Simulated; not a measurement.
# Al8Se8, PBE: a self-consistent calculation at fixed positions

Program: an electronic-structure code (development build), plane waves with its own PAW datasets. The cell is a known structure type with other elements put in, then strained and with its atoms displaced. It was generated, and needn't be a real material.

## Input

Lengths are in Å, energies in eV and positions fractional. Keys for the starting density, mixing and convergence are left out.

```yaml
crystal:
  lattice:
    - [3.616274, -0.011016, 0.022115]
    - [-1.817677, 3.115669, -0.003086]
    - [0.188401, 0.078414, 30.542474]
  atoms:
    - { symbol: Al, position: [0.017473, 0.031197, 0.036579] }
    - { symbol: Al, position: [0.985838, 0.948556, 0.541991] }
    - { symbol: Se, position: [0.635567, 0.342635, 0.92835] }
    - { symbol: Se, position: [0.355385, 0.662294, 0.420328] }
    - { symbol: Al, position: [0.35865, 0.646306, 0.212129] }
    - { symbol: Al, position: [0.624246, 0.341375, 0.71079] }
    - { symbol: Al, position: [0.344398, 0.653233, 0.28942] }
    - { symbol: Al, position: [0.694824, 0.355789, 0.788568] }
    - { symbol: Al, position: [0.997836, 0.019951, 0.96278] }
    - { symbol: Al, position: [0.990739, 0.988315, 0.466641] }
    - { symbol: Se, position: [0.012539, 0.994254, 0.183811] }
    - { symbol: Se, position: [0.999382, 0.974949, 0.674539] }
    - { symbol: Se, position: [0.009997, 0.018789, 0.332354] }
    - { symbol: Se, position: [0.009333, 0.991381, 0.825054] }
    - { symbol: Se, position: [0.693798, 0.369264, 0.078773] }
    - { symbol: Se, position: [0.307686, 0.663625, 0.574108] }
kpoints:
  mp_grid: { grid: [6, 6, 1], shift: [0.5, 0.5, 0.5] }
magnetization:
  spin_polarized: false
scf:
  occupations: { method: methfessel_paxton, width: 0.0601 }
  lower_state_search: "off"
hamiltonian:
  pseudopotentials: { kind: paw }
  xc: pbe
basis:
  ecutwfc: 420
```

## Result

- Free energy: -48059.6499 eV per cell, -3003.7281 eV per atom (its zero depends on the PAW datasets)
- Energy extrapolated to zero smearing: -48059.6501 eV per cell
- Valence electrons: 152
- k-points at the start of the run: 18
- Spin: not polarised

Electrons near each atom are the smooth valence density's integral over a sphere (radii in Å: Al 1.40, Se 1.40). The spheres may overlap, only waves up to 11 Å⁻¹ are summed, and the values aren't ionic charges.

| Atom | Electrons |
|---|---|
| Al 1 | 2.37 |
| Al 2 | 2.70 |
| Se 3 | 15.32 |
| Se 4 | 15.07 |
| Al 5 | 2.78 |
| Al 6 | 2.52 |
| Al 7 | 2.32 |
| Al 8 | 2.48 |
| Al 9 | 2.63 |
| Al 10 | 2.24 |
| Se 11 | 15.43 |
| Se 12 | 15.30 |
| Se 13 | 15.15 |
| Se 14 | 15.28 |
| Se 15 | 15.16 |
| Se 16 | 15.39 |

Long-wave Fourier components of the smooth valence density, as its integral over the cell times exp(-iG·r), in electrons:

| h k l | d, Å | Re | Im |
|---|---|---|---|
| 0 0 1 | 30.540 | -1.37 | -1.04 |
| 0 0 2 | 15.270 | -0.67 | 1.47 |
| 0 0 3 | 10.180 | 1.95 | 0.28 |
| 0 0 4 | 7.635 | -27.2 | 1.46 |
| 0 0 5 | 6.108 | 6.19 | 2.97 |
| 0 0 6 | 5.090 | -1.28 | -6.84 |
| 0 0 7 | 4.363 | -9.41 | 8.55 |
| 0 0 8 | 3.818 | -79.3 | 9.05 |
| 0 0 9 | 3.393 | 3.43 | 3.24 |
| 1 -1 0 | 3.135 | 27.6 | -5.14 |
| 1 -1 1 | 3.121 | 6.98 | -36.4 |
| 1 0 0 | 3.118 | 23.9 | -2.52 |
| 1 -1 -1 | 3.116 | -3.92 | -35.7 |
| 0 1 0 | 3.110 | 20.3 | 3.06 |

This state isn't known to be the ground state.
